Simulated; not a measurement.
# Ru3Y3Si3, a composed functional: a self-consistent calculation at fixed positions

Program: an electronic-structure code (development build), plane waves with its own PAW datasets. The cell is a known structure type with other elements put in, then strained and with its atoms displaced. It was generated, and needn't be a real material.

## Input

Lengths are in Å, energies in eV and positions fractional. Keys for the starting density, mixing and convergence are left out.

```yaml
crystal:
  lattice:
    - [3.73387, 6.430949, 0.077634]
    - [-3.651848, 6.383594, 0.03849]
    - [0.021504, 0.03683, 4.046533]
  atoms:
    - { symbol: Ru, position: [0.261737, 0.74021, 0.976069] }
    - { symbol: Ru, position: [0.768715, 0.004216, 0.035834] }
    - { symbol: Ru, position: [0.98425, 0.266734, 0.014016] }
    - { symbol: "Y", position: [0.593913, 0.402083, 0.518984] }
    - { symbol: "Y", position: [0.409794, 0.016577, 0.539607] }
    - { symbol: "Y", position: [0.984869, 0.576346, 0.494152] }
    - { symbol: Si, position: [0.0019, 0.00607, 0.492609] }
    - { symbol: Si, position: [0.33472, 0.323985, 0.998904] }
    - { symbol: Si, position: [0.676621, 0.661903, 0.008777] }
kpoints:
  mp_grid: { grid: [3, 3, 5], shift: [0.5, 0.0, 0.5] }
magnetization:
  spin_polarized: false
scf:
  occupations: { method: fermi_dirac }
  lower_state_search: "off"
hamiltonian:
  pseudopotentials: { kind: paw }
  xc: { exchange: { slater: 0.22, rpbe: 0.78 }, correlation: pbe }
basis:
  ecutwfc: 420
```

## Result

- Free energy: -30897.7117 eV per cell, -3433.0791 eV per atom (its zero depends on the PAW datasets)
- Energy extrapolated to zero smearing: -30897.5703 eV per cell
- Valence electrons: 93
- k-points at the start of the run: 23
- Spin: not polarised

Electrons near each atom are the smooth valence density's integral over a sphere (radii in Å: Ru 1.40, Y 1.40, Si 1.40). The spheres may overlap, only waves up to 11 Å⁻¹ are summed, and the values aren't ionic charges.

| Atom | Electrons |
|---|---|
| Ru 1 | 14.76 |
| Ru 2 | 14.83 |
| Ru 3 | 14.90 |
| Y 4 | 8.84 |
| Y 5 | 8.83 |
| Y 6 | 8.85 |
| Si 7 | 3.21 |
| Si 8 | 3.26 |
| Si 9 | 3.27 |

Long-wave Fourier components of the smooth valence density, as its integral over the cell times exp(-iG·r), in electrons:

| h k l | d, Å | Re | Im |
|---|---|---|---|
| 1 0 0 | 6.434 | 8.76 | 2.46 |
| 1 1 0 | 6.406 | 8.50 | -0.91 |
| 0 1 0 | 6.363 | 5.46 | -2.56 |
| 0 0 1 | 4.046 | 16.9 | 0.18 |
| 2 1 0 | 3.717 | -14.2 | -9.06 |
| 1 -1 0 | 3.692 | -15.6 | 10.1 |
| 1 2 0 | 3.677 | -11.8 | 12.8 |
| 1 0 1 | 3.453 | 16.8 | -3.35 |
| 1 1 1 | 3.449 | 16.0 | 0.63 |
| 0 1 -1 | 3.414 | 12.0 | 2.31 |
| 0 1 1 | 3.414 | 8.30 | -0.41 |
| 1 0 -1 | 3.397 | 7.48 | 3.65 |
| 1 1 -1 | 3.393 | 11.7 | -1.05 |
| 2 0 0 | 3.217 | -0.18 | 7.03 |

This state isn't known to be the ground state.
